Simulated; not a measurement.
# La2Se4V2O2, PBE: a self-consistent calculation at fixed positions

Program: an electronic-structure code (development build), plane waves with its own PAW datasets. The cell is strained, with displaced atoms. It was generated, and needn't be a real material.

## Input

Lengths are in Å, energies in eV and positions fractional. Keys for the starting density, mixing and convergence are left out.

```yaml
crystal:
  lattice:
    - [0.000207, 3.912281, -0.003611]
    - [5.869743, -1.955829, 0.048998]
    - [-0.03969, 0.007842, -8.485451]
  atoms:
    - { symbol: La, position: [0.239069, 0.465885, 0.806525] }
    - { symbol: La, position: [0.761962, 0.538113, 0.200516] }
    - { symbol: Se, position: [0.948613, 0.911428, 0.797783] }
    - { symbol: Se, position: [0.036459, 0.09038, 0.199297] }
    - { symbol: Se, position: [0.636655, 0.280717, 0.535568] }
    - { symbol: Se, position: [0.351045, 0.717742, 0.468179] }
    - { symbol: V, position: [0.508847, 0.003715, 0.999153] }
    - { symbol: V, position: [0.996248, 0.001699, 0.504511] }
    - { symbol: O, position: [0.662906, 0.325071, 0.94273] }
    - { symbol: O, position: [0.326975, 0.669883, 0.061594] }
kpoints:
  mp_grid: { grid: [5, 3, 2], shift: [0.0, 0.5, 0.5] }
magnetization:
  spin_polarized: false
scf:
  occupations: { method: fermi_dirac }
  lower_state_search: "off"
hamiltonian:
  pseudopotentials: { kind: paw }
  xc: pbe
basis:
  ecutwfc: 420
```

## Result

- Free energy: -41349.2356 eV per cell, -4134.9236 eV per atom (its zero depends on the PAW datasets)
- Energy extrapolated to zero smearing: -41349.0026 eV per cell
- Valence electrons: 124
- k-points at the start of the run: 15
- Spin: not polarised

Electrons near each atom are the smooth valence density's integral over a sphere (radii in Å: La 1.40, Se 1.40, V 1.40, O 0.95). The spheres may overlap, only waves up to 11 Å⁻¹ are summed, and the values aren't ionic charges.

| Atom | Electrons |
|---|---|
| La 1 | 8.21 |
| La 2 | 8.21 |
| Se 3 | 15.13 |
| Se 4 | 15.11 |
| Se 5 | 15.11 |
| Se 6 | 15.10 |
| V 7 | 12.29 |
| V 8 | 12.09 |
| O 9 | 5.69 |
| O 10 | 5.68 |

Long-wave Fourier components of the smooth valence density, as its integral over the cell times exp(-iG·r), in electrons:

| h k l | d, Å | Re | Im |
|---|---|---|---|
| 0 0 1 | 8.485 | -3.47 | 0.55 |
| 0 1 0 | 5.870 | 20.2 | -0.43 |
| 0 1 -1 | 4.856 | 4.67 | -1.13 |
| 0 1 1 | 4.799 | 1.32 | 0.17 |
| 0 0 2 | 4.242 | 20.5 | -1.20 |
| 1 0 0 | 3.712 | 4.14 | 1.10 |
| 1 -1 0 | 3.711 | 4.00 | 1.29 |
| 0 1 -2 | 3.459 | 11.5 | 0.28 |
| 0 1 2 | 3.418 | -8.08 | -1.29 |
| 1 -1 1 | 3.408 | 3.33 | 1.54 |
| 1 0 -1 | 3.403 | 2.94 | 1.26 |
| 1 0 1 | 3.398 | -4.83 | 0.44 |
| 1 -1 -1 | 3.393 | -4.67 | 0.37 |
| 0 2 0 | 2.935 | 7.73 | -1.20 |

This state isn't known to be the ground state.
